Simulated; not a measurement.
# RbScS2, PBE: a self-consistent calculation at fixed positions

Program: an electronic-structure code (development build), plane waves with its own PAW datasets. The cell is strained, with displaced atoms. It was generated, and needn't be a real material.

## Input

Lengths are in Å, energies in eV and positions fractional. Keys for the starting density, mixing and convergence are left out.

```yaml
crystal:
  lattice:
    - [1.905889, 3.360427, 0.016153]
    - [-1.913237, 3.364669, -0.004345]
    - [0.042869, -2.228252, 7.655876]
  atoms:
    - { symbol: Rb, position: [0.007277, 0.997859, 0.982583] }
    - { symbol: Sc, position: [0.471801, 0.499676, 0.508707] }
    - { symbol: S, position: [0.241502, 0.239647, 0.697738] }
    - { symbol: S, position: [0.761492, 0.79258, 0.327593] }
kpoints:
  mp_grid: { grid: [6, 6, 3], shift: [0.0, 0.0, 0.5] }
magnetization:
  spin_polarized: false
scf:
  occupations: { method: cold, width: 0.1128 }
  lower_state_search: "off"
hamiltonian:
  pseudopotentials: { kind: paw }
  xc: pbe
basis:
  ecutwfc: 420
```

## Result

- Free energy: -7214.0632 eV per cell, -1803.5158 eV per atom (its zero depends on the PAW datasets)
- Energy extrapolated to zero smearing: -7214.0632 eV per cell
- Valence electrons: 32
- k-points at the start of the run: 56
- Spin: not polarised

Electrons near each atom are the smooth valence density's integral over a sphere (radii in Å: Rb 1.40, Sc 1.40, S 1.32). The spheres may overlap, only waves up to 11 Å⁻¹ are summed, and the values aren't ionic charges.

| Atom | Electrons |
|---|---|
| Rb 1 | 7.50 |
| Sc 2 | 9.49 |
| S 3 | 5.41 |
| S 4 | 5.37 |

Long-wave Fourier components of the smooth valence density, as its integral over the cell times exp(-iG·r), in electrons:

| h k l | d, Å | Re | Im |
|---|---|---|---|
| 0 0 1 | 7.659 | -6.41 | 1.72 |
| 0 0 2 | 3.830 | 7.48 | 1.18 |
| 1 1 -1 | 3.325 | -0.76 | -2.27 |
| 1 0 0 | 3.289 | -1.54 | -1.43 |
| 0 1 0 | 3.286 | -1.00 | -0.08 |
| 1 1 0 | 3.230 | 5.21 | 1.72 |
| 0 1 -1 | 3.200 | 5.26 | 0.08 |
| 1 0 -1 | 3.178 | 5.26 | 0.44 |
| 1 1 -2 | 2.897 | 13.9 | 0.95 |
| 1 0 1 | 2.887 | 14.4 | 0.57 |
| 0 1 1 | 2.868 | 14.0 | -0.61 |
| 1 1 1 | 2.718 | 0.48 | -1.00 |
| 0 1 -2 | 2.703 | 0.47 | -1.20 |
| 1 0 -2 | 2.676 | 0.86 | -2.09 |

This state isn't known to be the ground state.
